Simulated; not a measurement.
# B2O2W2, LDA with spin-orbit coupling: a self-consistent calculation at fixed positions

Program: an electronic-structure code (development build), plane waves with its own PAW datasets. The cell is a known structure type with other elements put in, at an estimated volume. It was generated, and needn't be a real material.

## Input

Lengths are in Å, energies in eV and positions fractional. Keys for the starting density, mixing and convergence are left out.

```yaml
crystal:
  lattice:
    - [3.219668, 0.0, 0.0]
    - [0.0, 2.693753, 0.0]
    - [0.0, 0.0, 6.967752]
  atoms:
    - { symbol: B, position: [0.25, 0.25, 0.102] }
    - { symbol: B, position: [0.75, 0.75, 0.898] }
    - { symbol: O, position: [0.25, 0.75, 0.965] }
    - { symbol: O, position: [0.75, 0.25, 0.035] }
    - { symbol: W, position: [0.25, 0.75, 0.32], spin: 1, spin_axis: [0.0, 0.0, 1.0] }
    - { symbol: W, position: [0.75, 0.25, 0.68], spin: 1, spin_axis: [0.0, 0.0, 1.0] }
kpoints:
  mp_grid: { grid: [6, 7, 3], shift: [0.0, 0.5, 0.5] }
magnetization:
  noncollinear: true
  spin_orbit: true
scf:
  occupations: { method: cold, width: 0.2325 }
hamiltonian:
  pseudopotentials: { kind: paw_fr }
  xc: lda
basis:
  ecutwfc: 420
```

## Result

- Free energy: -21707.2928 eV per cell, -3617.8821 eV per atom (its zero depends on the PAW datasets)
- Energy extrapolated to zero smearing: -21707.2982 eV per cell
- Valence electrons: 46
- k-points at the start of the run: 32
- Spin: spinor wavefunctions, with every site's spin moment under 0.01 μB

Electrons near each atom are the smooth valence density's integral over a sphere (radii in Å: B 1.15, O 0.95, W 1.40). The spheres may overlap, only waves up to 11 Å⁻¹ are summed, and the values aren't ionic charges.

| Atom | Electrons |
|---|---|
| B 1 | 4.11 |
| B 2 | 4.11 |
| O 3 | 5.91 |
| O 4 | 5.91 |
| W 5 | 12.72 |
| W 6 | 12.72 |

Long-wave Fourier components of the smooth valence density, as its integral over the cell times exp(-iG·r), in electrons:

| h k l | d, Å | Re | Im |
|---|---|---|---|
| 0 0 1 | 6.968 | 4.50 | 0.00 |
| 0 0 2 | 3.484 | -1.79 | 0.00 |
| 1 0 1 | 2.923 | -12.7 | 0.00 |
| 1 0 -1 | 2.923 | 12.7 | 0.00 |
| 0 1 1 | 2.513 | 7.46 | 0.00 |
| 0 1 -1 | 2.513 | -7.46 | 0.00 |
| 1 0 2 | 2.365 | 9.49 | 0.00 |
| 1 0 -2 | 2.365 | -9.49 | 0.00 |
| 0 0 3 | 2.323 | 14.8 | 0.00 |
| 0 1 2 | 2.131 | -10.8 | 0.00 |
| 0 1 -2 | 2.131 | 10.8 | 0.00 |
| 1 1 0 | 2.066 | 13.4 | 0.00 |
| 1 -1 0 | 2.066 | -13.4 | 0.00 |
| 1 1 1 | 1.981 | 1.84 | 0.00 |

This state isn't known to be the ground state.
